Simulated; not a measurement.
# Th2S2O2, BLYP: a self-consistent calculation at fixed positions

Program: an electronic-structure code (development build), plane waves with its own PAW datasets. The cell is strained, with displaced atoms. It was generated, and needn't be a real material.

## Input

Lengths are in Å, energies in eV and positions fractional. Keys for the starting density, mixing and convergence are left out.

```yaml
crystal:
  lattice:
    - [4.035604, -0.034226, 0.024939]
    - [-0.034226, 4.053599, 0.060933]
    - [0.042512, 0.103866, 6.734933]
  atoms:
    - { symbol: Th, position: [0.251617, 0.260242, 0.20014] }
    - { symbol: Th, position: [0.745655, 0.746074, 0.804954] }
    - { symbol: S, position: [0.24316, 0.248469, 0.640557] }
    - { symbol: S, position: [0.754009, 0.747355, 0.367109] }
    - { symbol: O, position: [0.753111, 0.247895, 0.997662] }
    - { symbol: O, position: [0.242937, 0.742089, 0.998917] }
kpoints:
  mp_grid: { grid: [5, 5, 3], shift: [0.0, 0.5, 0.0] }
magnetization:
  spin_polarized: false
scf:
  occupations: { method: gaussian, width: 0.1067 }
  lower_state_search: "off"
hamiltonian:
  pseudopotentials: { kind: paw }
  xc: blyp
basis:
  ecutwfc: 420
```

## Result

- Free energy: -29496.4275 eV per cell, -4916.0712 eV per atom (its zero depends on the PAW datasets)
- Energy extrapolated to zero smearing: -29496.4275 eV per cell
- Valence electrons: 48
- k-points at the start of the run: 38
- Spin: not polarised

Electrons near each atom are the smooth valence density's integral over a sphere (radii in Å: Th 1.40, S 1.32, O 0.95). The spheres may overlap, only waves up to 11 Å⁻¹ are summed, and the values aren't ionic charges.

| Atom | Electrons |
|---|---|
| Th 1 | 8.49 |
| Th 2 | 8.52 |
| S 3 | 5.44 |
| S 4 | 5.43 |
| O 5 | 5.76 |
| O 6 | 5.76 |

Long-wave Fourier components of the smooth valence density, as its integral over the cell times exp(-iG·r), in electrons:

| h k l | d, Å | Re | Im |
|---|---|---|---|
| 0 0 1 | 6.732 | 10.6 | 0.21 |
| 0 1 0 | 4.052 | -0.77 | 0.00 |
| 1 0 0 | 4.035 | 0.38 | 0.01 |
| 0 1 1 | 3.519 | -4.64 | 0.30 |
| 1 0 1 | 3.481 | -4.23 | 0.01 |
| 1 0 -1 | 3.441 | 4.34 | 0.07 |
| 0 1 -1 | 3.425 | 3.80 | -0.22 |
| 0 0 2 | 3.366 | 1.26 | 0.49 |
| 1 -1 0 | 2.884 | 3.33 | 0.35 |
| 1 1 0 | 2.835 | -3.00 | 0.35 |
| 1 -1 -1 | 2.663 | -9.31 | 0.28 |
| 1 1 1 | 2.642 | 9.65 | 0.49 |
| 1 -1 1 | 2.639 | -9.18 | 0.19 |
| 0 1 2 | 2.629 | -7.54 | 0.30 |

This state isn't known to be the ground state.
